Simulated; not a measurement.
# Mg2F4Cd2Y2, a composed functional: a self-consistent calculation at fixed positions

Program: an electronic-structure code (development build), plane waves with its own PAW datasets. The cell is a stack of two films. It was generated, and needn't be a real material.

## Input

Lengths are in Å, energies in eV and positions fractional. Keys for the starting density, mixing and convergence are left out.

```yaml
crystal:
  lattice:
    - [3.442836, -0.042584, -0.048579]
    - [0.052461, -4.233285, 0.021765]
    - [-0.175356, -0.063774, 12.211715]
  atoms:
    - { symbol: Mg, position: [0.829377, 0.883261, 0.037315] }
    - { symbol: Mg, position: [0.331845, 0.381981, 0.23126] }
    - { symbol: F, position: [0.824886, 0.179323, 0.148867] }
    - { symbol: F, position: [0.355665, 0.679501, 0.112106] }
    - { symbol: F, position: [0.848201, 0.581034, 0.304171] }
    - { symbol: F, position: [0.340455, 0.079503, 0.339395] }
    - { symbol: Cd, position: [0.545521, 0.420878, 0.607598] }
    - { symbol: Cd, position: [0.569045, 0.432092, 0.905015] }
    - { symbol: "Y", position: [0.047202, 0.923879, 0.461683] }
    - { symbol: "Y", position: [0.055676, 0.933364, 0.755486] }
kpoints:
  mp_grid: { grid: [5, 4, 2], shift: [0.5, 0.5, 0.5] }
magnetization:
  spin_polarized: false
scf:
  occupations: { method: fermi_dirac }
  lower_state_search: "off"
hamiltonian:
  pseudopotentials: { kind: paw }
  xc: { exchange: r2scan, correlation: pbesol }
basis:
  ecutwfc: 500
```

## Result

- Free energy: -31398.9442 eV per cell, -3139.8944 eV per atom (its zero depends on the PAW datasets)
- Energy extrapolated to zero smearing: -31398.8873 eV per cell
- Valence electrons: 110
- k-points at the start of the run: 20
- Spin: not polarised

Electrons near each atom are the smooth valence density's integral over a sphere (radii in Å: Mg 1.40, F 0.96, Cd 1.40, Y 1.40). The spheres may overlap, only waves up to 11 Å⁻¹ are summed, and the values aren't ionic charges.

| Atom | Electrons |
|---|---|
| Mg 1 | 9.35 |
| Mg 2 | 9.71 |
| F 3 | 6.81 |
| F 4 | 6.81 |
| F 5 | 6.77 |
| F 6 | 6.88 |
| Cd 7 | 18.85 |
| Cd 8 | 18.80 |
| Y 9 | 9.00 |
| Y 10 | 8.79 |

Long-wave Fourier components of the smooth valence density, as its integral over the cell times exp(-iG·r), in electrons:

| h k l | d, Å | Re | Im |
|---|---|---|---|
| 0 0 1 | 12.207 | 5.12 | -3.14 |
| 0 0 2 | 6.104 | -0.03 | -5.04 |
| 0 1 0 | 4.232 | -16.0 | -8.17 |
| 0 0 3 | 4.069 | 3.22 | 16.1 |
| 0 1 1 | 4.012 | -1.40 | -3.89 |
| 0 1 -1 | 3.985 | -4.91 | 11.0 |
| 0 1 2 | 3.496 | 1.76 | 10.4 |
| 0 1 -2 | 3.460 | 3.16 | 3.78 |
| 1 0 0 | 3.441 | -16.9 | 7.17 |
| 1 0 -1 | 3.337 | 4.97 | 19.2 |
| 1 0 1 | 3.287 | -10.3 | 0.08 |
| 0 0 4 | 3.052 | -15.5 | -3.60 |
| 1 0 -2 | 3.035 | -6.35 | 7.64 |
| 1 0 2 | 2.961 | -1.43 | 14.7 |

This state isn't known to be the ground state.
